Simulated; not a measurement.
# W2Li2O8Ru, r2SCAN: a self-consistent calculation at fixed positions

Program: an electronic-structure code (development build), plane waves with its own PAW datasets. The cell is a known structure type with other elements put in, at an estimated volume. It was generated, and needn't be a real material.

## Input

Lengths are in Å, energies in eV and positions fractional. Keys for the starting density, mixing and convergence are left out.

```yaml
crystal:
  lattice:
    - [4.91656452, 0.0, 0.0]
    - [-2.41200244, 5.06824973, 0.0]
    - [0.15113416, 2.19034073, 5.42418186]
  atoms:
    - { symbol: W, position: [0.2643, 0.5337, 0.6649] }
    - { symbol: W, position: [0.7357, 0.4663, 0.3351] }
    - { symbol: Li, position: [0.027, 0.072, 0.254] }
    - { symbol: Li, position: [0.973, 0.928, 0.746] }
    - { symbol: O, position: [0.9678, 0.2421, 0.9231] }
    - { symbol: O, position: [0.0322, 0.7579, 0.0769] }
    - { symbol: O, position: [0.5136, 0.7499, 0.81] }
    - { symbol: O, position: [0.4864, 0.2501, 0.19] }
    - { symbol: O, position: [0.5482, 0.7218, 0.3299] }
    - { symbol: O, position: [0.4518, 0.2782, 0.6701] }
    - { symbol: O, position: [0.0437, 0.7276, 0.543] }
    - { symbol: O, position: [0.9563, 0.2724, 0.457] }
    - { symbol: Ru, position: [0.5, 0.0, 0.0] }
kpoints:
  mp_grid: { grid: [4, 4, 4], shift: [0.5, 0.0, 0.5] }
magnetization:
  spin_polarized: false
scf:
  occupations: { method: fermi_dirac }
  lower_state_search: "off"
hamiltonian:
  pseudopotentials: { kind: paw }
  xc: r2scan
basis:
  ecutwfc: 500
```

## Result

- Free energy: -31650.7047 eV per cell, -2434.6696 eV per atom (its zero depends on the PAW datasets)
- Energy extrapolated to zero smearing: -31650.7011 eV per cell
- Valence electrons: 98
- k-points at the start of the run: 32
- Spin: not polarised

Electrons near each atom are the smooth valence density's integral over a sphere (radii in Å: W 1.40, Li 1.40, O 0.95, Ru 1.40). The spheres may overlap, only waves up to 11 Å⁻¹ are summed, and the values aren't ionic charges.

| Atom | Electrons |
|---|---|
| W 1 | 13.60 |
| W 2 | 13.60 |
| Li 3 | 3.49 |
| Li 4 | 3.49 |
| O 5 | 5.84 |
| O 6 | 5.84 |
| O 7 | 5.84 |
| O 8 | 5.84 |
| O 9 | 5.82 |
| O 10 | 5.82 |
| O 11 | 5.81 |
| O 12 | 5.81 |
| Ru 13 | 15.27 |

Long-wave Fourier components of the smooth valence density, as its integral over the cell times exp(-iG·r), in electrons:

| h k l | d, Å | Re | Im |
|---|---|---|---|
| 0 0 1 | 5.424 | 0.03 | 0.00 |
| 0 1 0 | 4.700 | -5.90 | 0.00 |
| 0 1 1 | 4.477 | 20.8 | 0.00 |
| 1 -1 0 | 4.356 | -10.5 | 0.00 |
| 1 0 0 | 4.354 | -9.59 | 0.00 |
| 1 0 1 | 3.773 | 5.62 | 0.00 |
| 1 -1 -1 | 3.681 | 7.60 | 0.00 |
| 1 -1 1 | 3.169 | -23.7 | 0.00 |
| 1 0 -1 | 3.112 | -22.4 | 0.00 |
| 0 1 -1 | 3.034 | 22.1 | 0.00 |
| 0 1 2 | 2.857 | 13.4 | 0.00 |
| 1 1 1 | 2.758 | -20.5 | 0.00 |
| 1 -2 -1 | 2.722 | -19.7 | 0.00 |
| 0 0 2 | 2.712 | 0.40 | 0.00 |

This state isn't known to be the ground state.
